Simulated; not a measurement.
# Se8Br4Cu4, PBE: a self-consistent calculation at fixed positions

Program: an electronic-structure code (development build), plane waves with its own PAW datasets. The cell is a known structure type with other elements put in, then strained and with its atoms displaced. It was generated, and needn't be a real material.

## Input

Lengths are in Å, energies in eV and positions fractional. Keys for the starting density, mixing and convergence are left out.

```yaml
crystal:
  lattice:
    - [7.84969, -0.052661, 0.15512]
    - [-0.029865, 4.482721, 0.066851]
    - [-2.527182, 0.17676, 10.387962]
  atoms:
    - { symbol: Se, position: [0.612706, 0.500314, 0.339426] }
    - { symbol: Se, position: [0.857577, 0.995131, 0.15351] }
    - { symbol: Se, position: [0.36015, 0.508928, 0.649883] }
    - { symbol: Se, position: [0.160639, 0.030189, 0.850451] }
    - { symbol: Br, position: [0.298036, 0.876269, 0.393106] }
    - { symbol: Br, position: [0.214641, 0.364647, 0.12546] }
    - { symbol: Br, position: [0.710669, 0.141454, 0.611857] }
    - { symbol: Br, position: [0.836096, 0.606364, 0.902168] }
    - { symbol: Se, position: [0.917371, 0.31142, 0.320425] }
    - { symbol: Se, position: [0.560654, 0.801246, 0.129106] }
    - { symbol: Se, position: [0.07612, 0.742599, 0.649828] }
    - { symbol: Se, position: [0.408672, 0.240507, 0.855928] }
    - { symbol: Cu, position: [0.409099, 0.1335, 0.241697] }
    - { symbol: Cu, position: [0.06961, 0.620594, 0.27491] }
    - { symbol: Cu, position: [0.546771, 0.888192, 0.72486] }
    - { symbol: Cu, position: [0.97159, 0.386502, 0.729588] }
kpoints:
  mp_grid: { grid: [3, 4, 2], shift: [0.5, 0.0, 0.0] }
magnetization:
  spin_polarized: false
scf:
  occupations: { method: fermi_dirac }
  lower_state_search: "off"
hamiltonian:
  pseudopotentials: { kind: paw }
  xc: pbe
basis:
  ecutwfc: 420
```

## Result

- Free energy: -81384.8157 eV per cell, -5086.5510 eV per atom (its zero depends on the PAW datasets)
- Energy extrapolated to zero smearing: -81384.7986 eV per cell
- Valence electrons: 232
- k-points at the start of the run: 14
- Spin: not polarised

Electrons near each atom are the smooth valence density's integral over a sphere (radii in Å: Se 1.40, Br 1.40, Cu 1.40). The spheres may overlap, only waves up to 11 Å⁻¹ are summed, and the values aren't ionic charges.

| Atom | Electrons |
|---|---|
| Se 1 | 14.88 |
| Se 2 | 15.04 |
| Se 3 | 15.01 |
| Se 4 | 15.23 |
| Br 5 | 6.25 |
| Br 6 | 6.46 |
| Br 7 | 6.20 |
| Br 8 | 6.07 |
| Se 9 | 15.57 |
| Se 10 | 14.91 |
| Se 11 | 15.27 |
| Se 12 | 15.20 |
| Cu 13 | 19.22 |
| Cu 14 | 19.31 |
| Cu 15 | 18.66 |
| Cu 16 | 19.03 |

Long-wave Fourier components of the smooth valence density, as its integral over the cell times exp(-iG·r), in electrons:

| h k l | d, Å | Re | Im |
|---|---|---|---|
| 0 0 1 | 10.432 | -2.28 | -2.14 |
| 1 0 0 | 7.664 | -0.87 | -14.3 |
| 1 0 -1 | 6.936 | -24.8 | -0.36 |
| 1 0 1 | 5.622 | 12.8 | 0.44 |
| 0 0 2 | 5.216 | -98.6 | -9.77 |
| 1 0 -2 | 4.827 | -14.5 | 2.67 |
| 0 1 0 | 4.481 | -2.24 | -3.08 |
| 0 1 1 | 4.163 | 25.7 | -3.77 |
| 0 1 -1 | 4.072 | 28.2 | -8.54 |
| 1 0 2 | 3.933 | 1.26 | 12.4 |
| 2 0 -1 | 3.880 | -12.5 | 2.48 |
| 1 -1 0 | 3.879 | -20.5 | 0.59 |
| 1 1 0 | 3.858 | -28.0 | -0.74 |
| 2 0 0 | 3.832 | 51.4 | 5.37 |

This state isn't known to be the ground state.
